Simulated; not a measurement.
# Co8F16B, a composed functional: a self-consistent calculation at fixed positions

Program: an electronic-structure code (development build), plane waves with its own PAW datasets. The cell is a crystal's, with a point defect. It was generated, and needn't be a real material.

## Input

Lengths are in Å, energies in eV and positions fractional. Keys for the starting density, mixing and convergence are left out.

```yaml
crystal:
  lattice:
    - [9.127108, -0.013325, -0.093846]
    - [-0.006663, 4.57459, 0.009441]
    - [-0.063541, 0.012784, 6.271006]
  atoms:
    - { symbol: Co, position: [0.997426, 0.004028, 0.002069] }
    - { symbol: Co, position: [0.006214, 0.004856, 0.501903] }
    - { symbol: Co, position: [0.497204, 0.997752, 0.99783] }
    - { symbol: Co, position: [0.505048, 0.000957, 0.500885] }
    - { symbol: Co, position: [0.251042, 0.509011, 0.250492] }
    - { symbol: Co, position: [0.239151, 0.501795, 0.732143] }
    - { symbol: Co, position: [0.759952, 0.485663, 0.254325] }
    - { symbol: Co, position: [0.757504, 0.502653, 0.749199] }
    - { symbol: F, position: [0.144069, 0.297624, 0.003288] }
    - { symbol: F, position: [0.153355, 0.285095, 0.50567] }
    - { symbol: F, position: [0.654059, 0.300395, 0.993093] }
    - { symbol: F, position: [0.652106, 0.297923, 0.506373] }
    - { symbol: F, position: [0.101505, 0.783982, 0.255906] }
    - { symbol: F, position: [0.102958, 0.799265, 0.742049] }
    - { symbol: F, position: [0.599294, 0.805131, 0.247256] }
    - { symbol: F, position: [0.597281, 0.797685, 0.747814] }
    - { symbol: F, position: [0.351506, 0.694322, 0.00627] }
    - { symbol: F, position: [0.348733, 0.693798, 0.503859] }
    - { symbol: F, position: [0.84663, 0.697382, 0.001383] }
    - { symbol: F, position: [0.856698, 0.697622, 0.497962] }
    - { symbol: F, position: [0.404736, 0.177961, 0.243284] }
    - { symbol: F, position: [0.41484, 0.199084, 0.737807] }
    - { symbol: F, position: [0.898286, 0.187854, 0.249946] }
    - { symbol: F, position: [0.896589, 0.192264, 0.739971] }
    - { symbol: B, position: [0.237393, 0.989273, 0.943295] }
kpoints:
  mp_grid: { grid: [2, 4, 3], shift: [0.5, 0.0, 0.0] }
magnetization:
  spin_polarized: false
scf:
  occupations: { method: fermi_dirac }
  lower_state_search: "off"
hamiltonian:
  pseudopotentials: { kind: paw }
  xc: { exchange: { slater: 0.65, pbe: 0.35 }, correlation: pbesol }
basis:
  ecutwfc: 420
```

## Result

- Free energy: -53407.9419 eV per cell, -2136.3177 eV per atom (its zero depends on the PAW datasets)
- Energy extrapolated to zero smearing: -53407.4707 eV per cell
- Valence electrons: 251
- k-points at the start of the run: 12
- Spin: not polarised

Electrons near each atom are the smooth valence density's integral over a sphere (radii in Å: Co 1.39, F 0.96, B 1.15). The spheres may overlap, only waves up to 11 Å⁻¹ are summed, and the values aren't ionic charges.

| Atom | Electrons |
|---|---|
| Co 1 | 17.01 |
| Co 2 | 17.09 |
| Co 3 | 17.07 |
| Co 4 | 17.03 |
| Co 5 | 16.95 |
| Co 6 | 17.09 |
| Co 7 | 16.84 |
| Co 8 | 16.92 |
| F 9 | 6.73 |
| F 10 | 6.72 |
| F 11 | 6.66 |
| F 12 | 6.68 |
| F 13 | 6.69 |
| F 14 | 6.72 |
| F 15 | 6.66 |
| F 16 | 6.67 |
| F 17 | 6.72 |
| F 18 | 6.68 |
| F 19 | 6.68 |
| F 20 | 6.68 |
| F 21 | 6.68 |
| F 22 | 6.67 |
| F 23 | 6.70 |
| F 24 | 6.68 |
| B 25 | 2.57 |

Long-wave Fourier components of the smooth valence density, as the integral over the cell of the density times exp(-iG·r), in electrons:

| h k l | d, Å | Re | Im |
|---|---|---|---|
| 1 0 0 | 9.126 | 2.55 | -1.99 |
| 0 0 1 | 6.270 | -1.37 | 1.38 |
| 1 0 -1 | 5.218 | -0.60 | 0.23 |
| 1 0 1 | 5.119 | -0.62 | 0.21 |
| 0 1 0 | 4.574 | 3.16 | -0.33 |
| 2 0 0 | 4.563 | -0.68 | -0.28 |
| 1 -1 0 | 4.094 | -6.05 | -0.88 |
| 1 1 0 | 4.085 | 0.49 | -2.19 |
| 2 0 -1 | 3.726 | -3.21 | 2.13 |
| 0 1 1 | 3.703 | 3.10 | 0.78 |
| 0 1 -1 | 3.688 | 2.39 | 0.56 |
| 2 0 1 | 3.654 | 3.84 | 2.66 |
| 1 -1 -1 | 3.448 | -1.07 | -2.85 |
| 1 1 -1 | 3.431 | -0.85 | -1.85 |

This state isn't known to be the ground state. Spin polarisation was switched off, and a magnetic state may lie much lower.
